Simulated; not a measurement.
# RhLiO2, HSE06: a self-consistent calculation at fixed positions

Program: an electronic-structure code (development build), plane waves with its own PAW datasets. The cell is strained, with displaced atoms. It was generated, and needn't be a real material.

## Input

Lengths are in Å, energies in eV and positions fractional. Keys for the starting density, mixing and convergence are left out.

```yaml
crystal:
  lattice:
    - [3.043903, 0.006955, -0.002613]
    - [-1.524068, 0.822399, 4.760324]
    - [1.515928, -2.626658, 0.026586]
  atoms:
    - { symbol: Rh, position: [0.027458, 0.997197, 0.987018] }
    - { symbol: Li, position: [0.461775, 0.544654, 0.492094] }
    - { symbol: O, position: [0.216581, 0.758313, 0.286184] }
    - { symbol: O, position: [0.712426, 0.264788, 0.764813] }
kpoints:
  mp_grid: { grid: [4, 2, 4], shift: [0, 0, 0] }
magnetization:
  spin_polarized: false
scf:
  occupations: { method: fermi_dirac, width: 0.024 }
hamiltonian:
  pseudopotentials: { kind: paw }
  xc: hse06
basis:
  ecutwfc: 420
```

## Result

The hybrid ran on the mesh above. Its free energy and density were then corrected to a 7×4×7 mesh, by adding the change that a PBE run showed between the two meshes.

- Free energy: -7743.6507 eV per cell, -1935.9127 eV per atom (its zero depends on the PAW datasets)
- Valence electrons: 32
- k-points at the start of the run: 20
- Spin: not polarised

Electrons near each atom are the smooth valence density's integral over a sphere (radii in Å: Rh 1.40, Li 1.40, O 0.95). The spheres may overlap, only waves up to 11 Å⁻¹ are summed, and the values aren't ionic charges.

| Atom | Electrons |
|---|---|
| Rh 1 | 16.41 |
| Li 2 | 3.53 |
| O 3 | 5.73 |
| O 4 | 5.64 |

Long-wave Fourier components of the smooth valence density, as the integral over the cell of the density times exp(-iG·r), in electrons:

| h k l | d, Å | Re | Im |
|---|---|---|---|
| 0 1 0 | 4.768 | 11.3 | 0.88 |
| 0 0 1 | 2.596 | 7.00 | 0.72 |
| 1 0 0 | 2.590 | 7.34 | -2.00 |
| 1 -1 1 | 2.582 | 8.55 | -1.81 |
| 1 -1 0 | 2.486 | 2.76 | -3.11 |
| 1 0 1 | 2.475 | 2.77 | -0.80 |
| 0 1 -1 | 2.451 | 2.76 | -1.80 |
| 0 2 0 | 2.384 | 2.58 | 0.50 |
| 0 1 1 | 2.140 | 15.2 | -1.11 |
| 1 1 0 | 2.111 | 15.0 | -0.21 |
| 1 -2 1 | 2.109 | 14.4 | 1.52 |
| 1 -2 0 | 1.952 | 5.62 | -2.28 |
| 1 1 1 | 1.945 | 4.66 | -0.50 |
| 0 2 -1 | 1.916 | 5.76 | 0.56 |

This state isn't known to be the ground state.
